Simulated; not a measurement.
# HfF6Rb2, PBE: a self-consistent calculation at fixed positions

Program: an electronic-structure code (development build), plane waves with its own PAW datasets. The cell is disordered. It was generated, and needn't be a real material.

## Input

Lengths are in Å, energies in eV and positions fractional. Keys for the starting density, mixing and convergence are left out.

```yaml
crystal:
  lattice:
    - [5.450661, -4.130592, 0.129025]
    - [1.713356, 5.32419, 0.413719]
    - [0.278794, 0.054076, 4.916935]
  atoms:
    - { symbol: Hf, position: [0.553203, 0.233713, 0.608839] }
    - { symbol: F, position: [0.245542, 0.914963, 0.927642] }
    - { symbol: F, position: [0.061863, 0.678126, 0.321378] }
    - { symbol: F, position: [0.966647, 0.967998, 0.435003] }
    - { symbol: F, position: [0.892474, 0.23723, 0.357808] }
    - { symbol: F, position: [0.492807, 0.768262, 0.581373] }
    - { symbol: F, position: [0.370484, 0.86345, 0.306766] }
    - { symbol: Rb, position: [0.715379, 0.72915, 0.038831] }
    - { symbol: Rb, position: [0.110771, 0.406977, 0.812432] }
kpoints:
  mp_grid: { grid: [3, 4, 4], shift: [0.5, 0.0, 0.5] }
magnetization:
  spin_polarized: false
scf:
  occupations: { method: fermi_dirac }
  lower_state_search: "off"
hamiltonian:
  pseudopotentials: { kind: paw }
  xc: pbe
basis:
  ecutwfc: 420
```

## Result

- Free energy: -27098.3959 eV per cell, -3010.9329 eV per atom (its zero depends on the PAW datasets)
- Energy extrapolated to zero smearing: -27098.2618 eV per cell
- Valence electrons: 86
- k-points at the start of the run: 24
- Spin: not polarised

Electrons near each atom are the smooth valence density's integral over a sphere (radii in Å: Hf 1.40, F 0.96, Rb 1.40). The spheres may overlap, only waves up to 11 Å⁻¹ are summed, and the values aren't ionic charges.

| Atom | Electrons |
|---|---|
| Hf 1 | 23.34 |
| F 2 | 6.57 |
| F 3 | 6.53 |
| F 4 | 6.53 |
| F 5 | 6.57 |
| F 6 | 6.61 |
| F 7 | 6.54 |
| Rb 8 | 7.47 |
| Rb 9 | 7.47 |

Long-wave Fourier components of the smooth valence density, as its integral over the cell times exp(-iG·r), in electrons:

| h k l | d, Å | Re | Im |
|---|---|---|---|
| 1 0 0 | 6.431 | -10.8 | 1.05 |
| 0 1 0 | 5.254 | 10.7 | -3.35 |
| 1 -1 0 | 4.970 | -17.2 | -10.8 |
| 0 0 1 | 4.877 | -22.7 | 4.46 |
| 1 0 1 | 4.080 | 11.7 | -25.4 |
| 0 1 1 | 3.826 | 11.2 | 11.3 |
| 1 0 -1 | 3.717 | 10.2 | 10.1 |
| 1 -1 -1 | 3.564 | 3.00 | 4.00 |
| 1 1 0 | 3.528 | 6.95 | 4.48 |
| 1 -1 1 | 3.403 | 15.2 | 4.54 |
| 0 1 -1 | 3.367 | -21.0 | 17.7 |
| 2 -1 0 | 3.277 | 7.94 | 23.6 |
| 2 0 0 | 3.215 | 20.9 | -8.03 |
| 1 1 1 | 3.067 | -21.8 | -18.2 |

This state isn't known to be the ground state.
